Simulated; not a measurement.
# Ho2Ga4, r2SCAN: a self-consistent calculation at fixed positions

Program: an electronic-structure code (development build), plane waves with its own PAW datasets. The cell matches entry 1522686 of the Crystallography Open Database, at 1.001 times its volume per atom.

## Input

Lengths are in Å, energies in eV and positions fractional. Keys for the starting density, mixing and convergence are left out.

```yaml
crystal:
  lattice:
    - [2.09846387, 3.63464948, 0.0]
    - [-2.09846387, 3.63464948, 4.0398556]
    - [4.19692775, 0.0, 4.0398556]
  atoms:
    - { symbol: Ho, position: [0.0, 0.0, 0.0], spin: 4.0 }
    - { symbol: Ho, position: [0.5, 0.5, 0.5], spin: 4.0 }
    - { symbol: Ga, position: [0.25, 0.4167, 0.0833] }
    - { symbol: Ga, position: [0.75, 0.9167, 0.5833] }
    - { symbol: Ga, position: [0.24995, 0.08335, 0.41665] }
    - { symbol: Ga, position: [0.74995, 0.58335, 0.91665] }
kpoints:
  mp_grid: { grid: [5, 4, 4], shift: [0.0, 0.5, 0.5] }
magnetization:
  spin_polarized: true
scf:
  occupations: { method: gaussian, width: 0.0268 }
hamiltonian:
  pseudopotentials: { kind: paw }
  xc: r2scan
basis:
  ecutwfc: 500
```

## Result

- Free energy: -37829.3296 eV per cell, -6304.8883 eV per atom (its zero depends on the PAW datasets)
- Energy extrapolated to zero smearing: -37829.3285 eV per cell
- Valence electrons: 94
- k-points at the start of the run: 40
- Spin: collinear
- Total spin moment of the cell: about 8.0 μB

Electrons near each atom are the smooth valence density's integral over a sphere (radii in Å: Ho 1.40, Ga 1.40). The spheres may overlap, only waves up to 11 Å⁻¹ are summed, and the values aren't ionic charges. The spin moments are the program's own, from other spheres that don't overlap.

| Atom | Electrons | Spin moment, μB |
|---|---|---|
| Ho 1 | 18.80 | 3.94 |
| Ho 2 | 18.80 | 3.94 |
| Ga 3 | 12.34 | -0.01 |
| Ga 4 | 12.34 | -0.01 |
| Ga 5 | 12.34 | -0.01 |
| Ga 6 | 12.34 | -0.01 |

Long-wave Fourier components of the smooth valence density, as its integral over the cell times exp(-iG·r), in electrons:

| h k l | d, Å | Re | Im |
|---|---|---|---|
| 0 1 1 | 4.040 | -9.96 | 0.00 |
| 1 1 0 | 3.635 | 9.94 | 0.00 |
| 0 1 -1 | 3.635 | 9.93 | 0.01 |
| 1 0 1 | 3.635 | 9.93 | -0.01 |
| 1 0 -1 | 2.702 | 41.9 | 0.00 |
| 1 2 1 | 2.702 | 41.9 | 0.00 |
| 0 2 0 | 2.702 | 41.9 | -0.01 |
| 0 0 2 | 2.702 | 41.9 | 0.01 |
| 1 -1 0 | 2.702 | 41.9 | 0.01 |
| 1 1 2 | 2.702 | 41.9 | 0.01 |
| 1 2 -1 | 2.099 | 48.2 | -0.01 |
| 2 1 1 | 2.099 | 48.2 | 0.01 |
| 1 -1 2 | 2.099 | 48.2 | 0.02 |
| 0 2 2 | 2.020 | 46.6 | 0.00 |

This state isn't known to be the ground state. An open f shell has many self-consistent states, and a run often ends in a higher one.
